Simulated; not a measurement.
# Ag2La2, r2SCAN: a self-consistent calculation at fixed positions

Program: an electronic-structure code (development build), plane waves with its own PAW datasets. The cell is strained, with displaced atoms. It was generated, and needn't be a real material.

## Input

Lengths are in Å, energies in eV and positions fractional. Keys for the starting density, mixing and convergence are left out.

```yaml
crystal:
  lattice:
    - [7.714432, 0.01434, -0.01249]
    - [0.00717, 3.778434, 0.000965]
    - [-0.006245, 0.000965, 3.799637]
  atoms:
    - { symbol: Ag, position: [0.963986, 0.050861, 0.102401] }
    - { symbol: Ag, position: [0.460509, 0.983844, 0.939936] }
    - { symbol: La, position: [0.27256, 0.425735, 0.479549] }
    - { symbol: La, position: [0.778418, 0.608972, 0.512431] }
kpoints:
  mp_grid: { grid: [3, 5, 5], shift: [0.5, 0.0, 0.5] }
magnetization:
  spin_polarized: false
scf:
  occupations: { method: fermi_dirac }
  lower_state_search: "off"
hamiltonian:
  pseudopotentials: { kind: paw }
  xc: r2scan
basis:
  ecutwfc: 500
```

## Result

- Free energy: -27737.3350 eV per cell, -6934.3338 eV per atom (its zero depends on the PAW datasets)
- Energy extrapolated to zero smearing: -27737.2620 eV per cell
- Valence electrons: 60
- k-points at the start of the run: 38
- Spin: not polarised

Electrons near each atom are the smooth valence density's integral over a sphere (radii in Å: Ag 1.40, La 1.40). The spheres may overlap, only waves up to 11 Å⁻¹ are summed, and the values aren't ionic charges.

| Atom | Electrons |
|---|---|
| Ag 1 | 18.22 |
| Ag 2 | 18.18 |
| La 3 | 8.23 |
| La 4 | 8.25 |

Long-wave Fourier components of the smooth valence density, as its integral over the cell times exp(-iG·r), in electrons:

| h k l | d, Å | Re | Im |
|---|---|---|---|
| 1 0 0 | 7.714 | 0.43 | -0.43 |
| 2 0 0 | 3.857 | 15.5 | 17.1 |
| 0 0 1 | 3.800 | 14.3 | -3.67 |
| 0 1 0 | 3.778 | 19.2 | -2.10 |
| 1 0 -1 | 3.413 | -4.02 | 12.2 |
| 1 0 1 | 3.404 | 0.27 | -13.5 |
| 1 1 0 | 3.398 | -4.32 | -4.55 |
| 1 -1 0 | 3.388 | 3.13 | 4.82 |
| 2 0 -1 | 2.711 | 22.9 | 9.52 |
| 2 1 0 | 2.704 | 25.9 | 5.88 |
| 2 0 1 | 2.703 | 24.9 | 4.82 |
| 2 -1 0 | 2.694 | 24.3 | 11.4 |
| 0 1 1 | 2.680 | 21.7 | -4.56 |
| 0 1 -1 | 2.679 | 27.6 | -0.23 |

This state isn't known to be the ground state.
